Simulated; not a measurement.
# Cu2Ge2Te2Bi2Cd2Br2S4, PBEsol: a self-consistent calculation at fixed positions

Program: an electronic-structure code (development build), plane waves with its own PAW datasets. The cell is a stack of two films. It was generated, and needn't be a real material.

## Input

Lengths are in Å, energies in eV and positions fractional. Keys for the starting density, mixing and convergence are left out.

```yaml
crystal:
  lattice:
    - [3.961973, -0.13929, 0.120776]
    - [1.294311, -9.029482, -0.068713]
    - [0.353594, 0.125471, 11.411838]
  atoms:
    - { symbol: Cu, position: [0.083717, 0.816559, 0.265166] }
    - { symbol: Cu, position: [0.842232, 0.276389, 0.199797] }
    - { symbol: Ge, position: [0.498527, 0.040199, 0.235431] }
    - { symbol: Ge, position: [0.028225, 0.989616, 0.072371] }
    - { symbol: Te, position: [0.248725, 0.365904, 0.032785] }
    - { symbol: Te, position: [0.743612, 0.627811, 0.131283] }
    - { symbol: Bi, position: [0.8226, 0.415422, 0.642871] }
    - { symbol: Bi, position: [0.302347, 0.796278, 0.57154] }
    - { symbol: Cd, position: [0.294854, 0.587564, 0.902978] }
    - { symbol: Cd, position: [0.284108, 0.098058, 0.899076] }
    - { symbol: Br, position: [0.316892, 0.159641, 0.459125] }
    - { symbol: Br, position: [0.834351, 0.03929, 0.73974] }
    - { symbol: S, position: [0.338219, 0.34126, 0.788761] }
    - { symbol: S, position: [0.767704, 0.843776, 0.403199] }
    - { symbol: S, position: [0.758821, 0.656315, 0.750793] }
    - { symbol: S, position: [0.285748, 0.527999, 0.465641] }
kpoints:
  mp_grid: { grid: [5, 2, 2], shift: [0.0, 0.5, 0.0] }
magnetization:
  spin_polarized: false
scf:
  occupations: { method: fermi_dirac, width: 0.0228 }
  lower_state_search: "off"
hamiltonian:
  pseudopotentials: { kind: paw }
  xc: pbesol
basis:
  ecutwfc: 420
```

## Result

- Free energy: -85350.2626 eV per cell, -5334.3914 eV per atom (its zero depends on the PAW datasets)
- Energy extrapolated to zero smearing: -85350.2569 eV per cell
- Valence electrons: 206
- k-points at the start of the run: 10
- Spin: not polarised

Electrons near each atom are the smooth valence density's integral over a sphere (radii in Å: Cu 1.40, Ge 1.40, Te 1.40, Bi 1.40, Cd 1.40, Br 1.40, S 1.32). The spheres may overlap, only waves up to 11 Å⁻¹ are summed, and the values aren't ionic charges.

| Atom | Electrons |
|---|---|
| Cu 1 | 18.75 |
| Cu 2 | 18.10 |
| Ge 3 | 12.59 |
| Ge 4 | 12.72 |
| Te 5 | 14.18 |
| Te 6 | 13.94 |
| Bi 7 | 12.73 |
| Bi 8 | 12.61 |
| Cd 9 | 18.79 |
| Cd 10 | 18.82 |
| Br 11 | 5.97 |
| Br 12 | 6.07 |
| S 13 | 5.40 |
| S 14 | 5.55 |
| S 15 | 5.31 |
| S 16 | 5.07 |

Long-wave Fourier components of the smooth valence density, as its integral over the cell times exp(-iG·r), in electrons:

| h k l | d, Å | Re | Im |
|---|---|---|---|
| 0 0 1 | 11.393 | 36.9 | -18.6 |
| 0 1 0 | 8.976 | 2.83 | -0.53 |
| 0 1 -1 | 7.139 | -8.98 | 3.39 |
| 0 1 1 | 6.966 | 1.73 | -39.8 |
| 0 0 2 | 5.697 | -11.8 | -14.9 |
| 0 1 -2 | 4.866 | -9.53 | -10.9 |
| 0 1 2 | 4.756 | -16.8 | 9.53 |
| 0 2 0 | 4.488 | 3.15 | -5.44 |
| 0 2 -1 | 4.212 | 2.59 | -46.9 |
| 0 2 1 | 4.140 | 35.5 | -6.00 |
| 1 0 0 | 3.896 | 14.0 | -26.7 |
| 1 1 0 | 3.831 | 10.2 | -6.67 |
| 0 0 3 | 3.798 | -17.7 | 34.9 |
| 1 0 1 | 3.761 | 25.5 | -35.5 |

This state isn't known to be the ground state.
